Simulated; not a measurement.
# Tl2Cl8Na2, PBEsol: a self-consistent calculation at fixed positions

Program: an electronic-structure code (development build), plane waves with its own PAW datasets. The cell is a known structure type with other elements put in, at an estimated volume. It was generated, and needn't be a real material.

## Input

Lengths are in Å, energies in eV and positions fractional. Keys for the starting density, mixing and convergence are left out.

```yaml
crystal:
  lattice:
    - [0.0, 6.730844, 0.0]
    - [6.730844, 0.0, 0.0]
    - [3.365422, 3.365422, -7.484304]
  atoms:
    - { symbol: Tl, position: [0.375, 0.125, 0.75] }
    - { symbol: Tl, position: [0.625, 0.875, 0.25] }
    - { symbol: Cl, position: [0.7084, 0.3717, 0.5796] }
    - { symbol: Cl, position: [0.8717, 0.712, 0.0796] }
    - { symbol: Cl, position: [0.212, 0.0487, 0.5796] }
    - { symbol: Cl, position: [0.5487, 0.2084, 0.0796] }
    - { symbol: Cl, position: [0.2916, 0.6283, 0.4204] }
    - { symbol: Cl, position: [0.1283, 0.288, 0.9204] }
    - { symbol: Cl, position: [0.788, 0.9513, 0.4204] }
    - { symbol: Cl, position: [0.4513, 0.7916, 0.9204] }
    - { symbol: Na, position: [0.875, 0.625, 0.75] }
    - { symbol: Na, position: [0.125, 0.375, 0.25] }
kpoints:
  mp_grid: { grid: [3, 3, 3], shift: [0.0, 0.0, 0.5] }
magnetization:
  spin_polarized: false
scf:
  occupations: { method: fermi_dirac, width: 0.059 }
  lower_state_search: "off"
hamiltonian:
  pseudopotentials: { kind: paw }
  xc: pbesol
basis:
  ecutwfc: 420
```

## Result

- Free energy: -34041.4313 eV per cell, -2836.7859 eV per atom (its zero depends on the PAW datasets)
- Energy extrapolated to zero smearing: -34041.4313 eV per cell
- Valence electrons: 100
- k-points at the start of the run: 6
- Spin: not polarised

Electrons near each atom are the smooth valence density's integral over a sphere (radii in Å: Tl 1.40, Cl 1.28, Na 1.40). The spheres may overlap, only waves up to 11 Å⁻¹ are summed, and the values aren't ionic charges.

| Atom | Electrons |
|---|---|
| Tl 1 | 11.47 |
| Tl 2 | 11.47 |
| Cl 3 | 6.22 |
| Cl 4 | 6.22 |
| Cl 5 | 6.22 |
| Cl 6 | 6.22 |
| Cl 7 | 6.22 |
| Cl 8 | 6.22 |
| Cl 9 | 6.22 |
| Cl 10 | 6.22 |
| Na 11 | 8.10 |
| Na 12 | 8.10 |

Long-wave Fourier components of the smooth valence density, as its integral over the cell times exp(-iG·r), in electrons:

| h k l | d, Å | Re | Im |
|---|---|---|---|
| 0 1 0 | 6.139 | 7.30 | 0.00 |
| 0 1 1 | 6.139 | 7.30 | 0.00 |
| 1 0 0 | 6.139 | -7.30 | 0.00 |
| 1 0 1 | 6.139 | 7.30 | 0.00 |
| 1 1 0 | 4.016 | -31.9 | 0.00 |
| 1 1 2 | 4.016 | 31.9 | 0.00 |
| 1 -1 1 | 4.016 | 31.9 | 0.00 |
| 1 -1 -1 | 4.016 | -31.9 | 0.00 |
| 0 1 2 | 4.008 | -8.69 | 0.00 |
| 0 1 -1 | 4.008 | -8.69 | 0.00 |
| 1 0 2 | 4.008 | 8.69 | 0.00 |
| 1 0 -1 | 4.008 | -8.69 | 0.00 |
| 0 0 2 | 3.742 | -11.5 | 0.00 |
| 0 2 1 | 3.365 | 5.73 | 0.00 |

This state isn't known to be the ground state.
